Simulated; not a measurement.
# Fe2Br2O2, a composed functional: a self-consistent calculation at fixed positions

Program: an electronic-structure code (development build), plane waves with its own PAW datasets. The cell is a known structure type with other elements put in, then strained and with its atoms displaced. It was generated, and needn't be a real material.

## Input

Lengths are in Å, energies in eV and positions fractional. Keys for the starting density, mixing and convergence are left out.

```yaml
crystal:
  lattice:
    - [3.837334, 0.002843, 0.006643]
    - [0.0058, 7.791336, 0.035307]
    - [0.005846, 0.01523, 3.374831]
  atoms:
    - { symbol: Fe, position: [0.992735, 0.106281, 0.539675], spin: 4.0 }
    - { symbol: Fe, position: [0.552034, 0.933462, 0.042719], spin: 4.0 }
    - { symbol: Br, position: [0.078904, 0.336726, 0.020161] }
    - { symbol: Br, position: [0.455346, 0.703896, 0.477722] }
    - { symbol: O, position: [0.003282, 0.914003, 0.983163] }
    - { symbol: O, position: [0.530908, 0.072336, 0.551362] }
kpoints:
  mp_grid: { grid: [5, 3, 5], shift: [0, 0, 0] }
magnetization:
  spin_polarized: true
scf:
  occupations: { method: gaussian, width: 0.2229 }
hamiltonian:
  pseudopotentials: { kind: paw }
  xc:
    exchange: pbe
    correlation: pbe
    exx: { coeff: 0.304, omega: 0.33 }
basis:
  ecutwfc: 420
```

## Result

- Free energy: -15663.8309 eV per cell, -2610.6385 eV per atom (its zero depends on the PAW datasets)
- Energy extrapolated to zero smearing: -15663.8307 eV per cell
- Valence electrons: 58
- k-points at the start of the run: 38
- Spin: collinear
- Total spin moment of the cell: about 10.0 μB

Electrons near each atom are the smooth valence density's integral over a sphere (radii in Å: Fe 1.40, Br 1.40, O 0.95). The spheres may overlap, only waves up to 11 Å⁻¹ are summed, and the values aren't ionic charges. The spin moments are the program's own, from other spheres that don't overlap.

| Atom | Electrons | Spin moment, μB |
|---|---|---|
| Fe 1 | 15.71 | 3.74 |
| Fe 2 | 16.19 | 3.68 |
| Br 3 | 6.15 | 0.22 |
| Br 4 | 6.21 | 0.23 |
| O 5 | 5.77 | 0.48 |
| O 6 | 5.87 | 0.38 |

Long-wave Fourier components of the smooth valence density, as its integral over the cell times exp(-iG·r), in electrons:

| h k l | d, Å | Re | Im |
|---|---|---|---|
| 0 1 0 | 7.791 | 30.5 | -2.01 |
| 0 2 0 | 3.896 | 11.3 | -1.00 |
| 1 0 0 | 3.837 | 0.36 | 2.50 |
| 1 1 0 | 3.444 | -3.00 | -7.52 |
| 1 -1 0 | 3.440 | -0.45 | 19.2 |
| 0 0 1 | 3.375 | 0.15 | 0.88 |
| 0 1 1 | 3.107 | 4.16 | 11.5 |
| 0 1 -1 | 3.087 | -2.75 | 8.49 |
| 1 2 0 | 2.736 | -4.61 | -3.73 |
| 1 -2 0 | 2.732 | -3.20 | 11.8 |
| 0 3 0 | 2.597 | 3.19 | -0.88 |
| 0 2 1 | 2.562 | 9.72 | 26.3 |
| 0 2 -1 | 2.539 | -0.61 | 25.8 |
| 1 0 1 | 2.538 | -7.37 | 5.76 |

This state isn't known to be the ground state.
